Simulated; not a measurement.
# Fe2N4C2, a composed functional: a self-consistent calculation at fixed positions

Program: an electronic-structure code (development build), plane waves with its own PAW datasets. The cell is a slab in vacuum. It was generated, and needn't be a real material.

## Input

Lengths are in Å, energies in eV and positions fractional. Keys for the starting density, mixing and convergence are left out.

```yaml
crystal:
  lattice:
    - [10.201367, 0.0, 0.0]
    - [-0.608828, 3.2636, 0.0]
    - [0.0, 0.0, 15.006055]
  atoms:
    - { symbol: Fe, position: [0.428169, 0.396479, 0.151588] }
    - { symbol: Fe, position: [0.965877, 0.146593, 0.077313] }
    - { symbol: "N", position: [0.354675, 0.861436, 0.071661] }
    - { symbol: "N", position: [0.835187, 0.616332, 0.113946] }
    - { symbol: "N", position: [0.106636, 0.729396, 0.027331] }
    - { symbol: "N", position: [0.592571, 0.505525, 0.05271] }
    - { symbol: C, position: [0.2216, 0.784938, 0.053214] }
    - { symbol: C, position: [0.723912, 0.534708, 0.086564] }
kpoints:
  mp_grid: { grid: [2, 6, 1], shift: [0.5, 0.0, 0.0] }
magnetization:
  spin_polarized: false
scf:
  occupations: { method: methfessel_paxton, width: 0.0352 }
  lower_state_search: "off"
hamiltonian:
  pseudopotentials: { kind: paw }
  xc: { exchange: pbe, correlation: lyp }
basis:
  ecutwfc: 420
```

## Result

- Free energy: -10992.5771 eV per cell, -1374.0721 eV per atom (its zero depends on the PAW datasets)
- Energy extrapolated to zero smearing: -10992.5765 eV per cell
- Valence electrons: 60
- k-points at the start of the run: 6
- Spin: not polarised

Electrons near each atom are the smooth valence density's integral over a sphere (radii in Å: Fe 1.40, N 1.02, C 1.06). The spheres may overlap, only waves up to 11 Å⁻¹ are summed, and the values aren't ionic charges.

| Atom | Electrons |
|---|---|
| Fe 1 | 15.10 |
| Fe 2 | 15.11 |
| N 3 | 4.94 |
| N 4 | 5.32 |
| N 5 | 5.22 |
| N 6 | 4.73 |
| C 7 | 4.83 |
| C 8 | 4.81 |

Long-wave Fourier components of the smooth valence density, as the integral over the cell of the density times exp(-iG·r), in electrons:

| h k l | d, Å | Re | Im |
|---|---|---|---|
| 0 0 1 | 15.006 | 47.7 | -31.1 |
| 1 0 0 | 10.028 | 0.45 | -3.39 |
| 1 0 1 | 8.338 | 2.55 | 2.50 |
| 1 0 -1 | 8.338 | 6.01 | -6.55 |
| 0 0 2 | 7.503 | 19.9 | -44.6 |
| 1 0 2 | 6.008 | 10.3 | 2.05 |
| 1 0 -2 | 6.008 | 12.0 | -1.45 |
| 2 0 0 | 5.014 | 14.9 | 14.3 |
| 0 0 3 | 5.002 | -5.45 | -37.1 |
| 2 0 1 | 4.756 | 23.8 | -1.03 |
| 2 0 -1 | 4.756 | -1.97 | 17.2 |
| 1 0 3 | 4.476 | 14.5 | -7.01 |
| 1 0 -3 | 4.476 | 10.4 | 7.94 |
| 2 0 2 | 4.169 | 18.1 | -17.4 |

This state isn't known to be the ground state. Spin polarisation was switched off, and a magnetic state may lie much lower.
